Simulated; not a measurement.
# Ir4P4Ce2, PBE: a self-consistent calculation at fixed positions

Program: an electronic-structure code (development build), plane waves with its own PAW datasets. The cell is a known structure type with other elements put in, at an estimated volume. It was generated, and needn't be a real material.

## Input

Lengths are in Å, energies in eV and positions fractional. Keys for the starting density, mixing and convergence are left out.

```yaml
crystal:
  lattice:
    - [0.0, 5.174956, 3.321043]
    - [0.0, -5.174956, 3.321043]
    - [5.873484, 0.0, -3.321043]
  atoms:
    - { symbol: Ir, position: [0.74566, 0.49566, 0.99132] }
    - { symbol: Ir, position: [0.00434, 0.75434, 0.50868] }
    - { symbol: Ir, position: [0.25434, 0.50434, 0.00868] }
    - { symbol: Ir, position: [0.99566, 0.24566, 0.49132] }
    - { symbol: P, position: [0.697, 0.803, 0.25] }
    - { symbol: P, position: [0.053, 0.447, 0.25] }
    - { symbol: P, position: [0.303, 0.197, 0.75] }
    - { symbol: P, position: [0.947, 0.553, 0.75] }
    - { symbol: Ce, position: [0.375, 0.125, 0.25] }
    - { symbol: Ce, position: [0.625, 0.875, 0.75] }
kpoints:
  mp_grid: { grid: [4, 4, 3], shift: [0.0, 0.0, 0.5] }
magnetization:
  spin_polarized: false
scf:
  occupations: { method: fermi_dirac, width: 0.012 }
  lower_state_search: "off"
hamiltonian:
  pseudopotentials: { kind: paw }
  xc: pbe
basis:
  ecutwfc: 420
```

## Result

- Free energy: -63921.8412 eV per cell, -6392.1841 eV per atom (its zero depends on the PAW datasets)
- Energy extrapolated to zero smearing: -63921.8333 eV per cell
- Valence electrons: 112
- k-points at the start of the run: 17
- Spin: not polarised

Electrons near each atom are the smooth valence density's integral over a sphere (radii in Å: Ir 1.40, P 1.39, Ce 1.40). The spheres may overlap, only waves up to 11 Å⁻¹ are summed, and the values aren't ionic charges.

| Atom | Electrons |
|---|---|
| Ir 1 | 16.24 |
| Ir 2 | 16.24 |
| Ir 3 | 16.24 |
| Ir 4 | 16.24 |
| P 5 | 5.11 |
| P 6 | 5.11 |
| P 7 | 5.11 |
| P 8 | 5.11 |
| Ce 9 | 9.21 |
| Ce 10 | 9.21 |

Long-wave Fourier components of the smooth valence density, as its integral over the cell times exp(-iG·r), in electrons:

| h k l | d, Å | Re | Im |
|---|---|---|---|
| 0 1 0 | 5.048 | -19.8 | 0.00 |
| 0 1 -1 | 5.048 | -19.8 | 0.00 |
| 1 0 0 | 5.048 | 19.8 | 0.00 |
| 1 0 -1 | 5.048 | -19.8 | 0.00 |
| 1 -1 1 | 3.883 | -3.52 | 0.00 |
| 1 -1 -1 | 3.883 | 3.52 | 0.00 |
| 0 1 1 | 3.207 | -27.7 | 0.00 |
| 0 1 -2 | 3.207 | -27.7 | 0.00 |
| 1 0 1 | 3.207 | -27.7 | 0.00 |
| 1 0 -2 | 3.207 | 27.7 | 0.00 |
| 1 -2 0 | 2.963 | -8.26 | 0.00 |
| 1 -2 1 | 2.963 | 8.26 | 0.00 |
| 2 -1 0 | 2.963 | 8.26 | 0.00 |
| 2 -1 -1 | 2.963 | 8.26 | 0.00 |

This state isn't known to be the ground state.
